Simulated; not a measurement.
# Ca4Se4Ti2, r2SCAN: a self-consistent calculation at fixed positions

Program: an electronic-structure code (development build), plane waves with its own PAW datasets. The cell is a known structure type with other elements put in, at an estimated volume. It was generated, and needn't be a real material.

## Input

Lengths are in Å, energies in eV and positions fractional. Keys for the starting density, mixing and convergence are left out.

```yaml
crystal:
  lattice:
    - [0.0, 0.0, 6.182761]
    - [6.879762, 0.0, 0.0]
    - [3.439881, 6.33301, -3.091381]
  atoms:
    - { symbol: Ca, position: [0.14639, 0.19291, 0.29278] }
    - { symbol: Ca, position: [0.85361, 0.80709, 0.70722] }
    - { symbol: Ca, position: [0.35361, 0.48569, 0.70722] }
    - { symbol: Ca, position: [0.64639, 0.51431, 0.29278] }
    - { symbol: Se, position: [0.89408, 0.30419, 0.78816] }
    - { symbol: Se, position: [0.10592, 0.69581, 0.21184] }
    - { symbol: Se, position: [0.60592, 0.09235, 0.21184] }
    - { symbol: Se, position: [0.39408, 0.90765, 0.78816] }
    - { symbol: Ti, position: [0.25, 0.0, 0.0] }
    - { symbol: Ti, position: [0.75, 0.0, 0.0] }
kpoints:
  mp_grid: { grid: [3, 3, 3], shift: [0.0, 0.0, 0.0] }
magnetization:
  spin_polarized: false
scf:
  occupations: { method: gaussian, width: 0.2663 }
  lower_state_search: "off"
hamiltonian:
  pseudopotentials: { kind: paw }
  xc: r2scan
basis:
  ecutwfc: 500
```

## Result

- Free energy: -34218.4155 eV per cell, -3421.8416 eV per atom (its zero depends on the PAW datasets)
- Energy extrapolated to zero smearing: -34218.2567 eV per cell
- Valence electrons: 128
- k-points at the start of the run: 8
- Spin: not polarised

Electrons near each atom are the smooth valence density's integral over a sphere (radii in Å: Ca 1.40, Se 1.40, Ti 1.40). The spheres may overlap, only waves up to 11 Å⁻¹ are summed, and the values aren't ionic charges.

| Atom | Electrons |
|---|---|
| Ca 1 | 8.37 |
| Ca 2 | 8.37 |
| Ca 3 | 8.37 |
| Ca 4 | 8.37 |
| Se 5 | 15.19 |
| Se 6 | 15.19 |
| Se 7 | 15.19 |
| Se 8 | 15.19 |
| Ti 9 | 11.17 |
| Ti 10 | 11.17 |

Long-wave Fourier components of the smooth valence density, as its integral over the cell times exp(-iG·r), in electrons:

| h k l | d, Å | Re | Im |
|---|---|---|---|
| 0 0 1 | 6.333 | 26.2 | 0.00 |
| 0 1 0 | 6.045 | 24.8 | 0.00 |
| 0 1 1 | 6.045 | 24.8 | 0.00 |
| 1 1 1 | 3.721 | 24.1 | 0.00 |
| 1 1 -1 | 3.721 | -24.1 | 0.00 |
| 1 -1 0 | 3.721 | -24.1 | 0.00 |
| 1 -1 -2 | 3.721 | 24.1 | 0.00 |
| 0 1 2 | 3.598 | 22.8 | 0.00 |
| 0 1 -1 | 3.598 | 22.8 | 0.00 |
| 0 2 1 | 3.440 | -32.4 | 0.00 |
| 0 0 2 | 3.167 | -44.9 | 0.00 |
| 2 0 -1 | 3.091 | 52.7 | 0.00 |
| 0 2 0 | 3.023 | 9.08 | 0.00 |
| 0 2 2 | 3.023 | 9.08 | 0.00 |

This state isn't known to be the ground state.
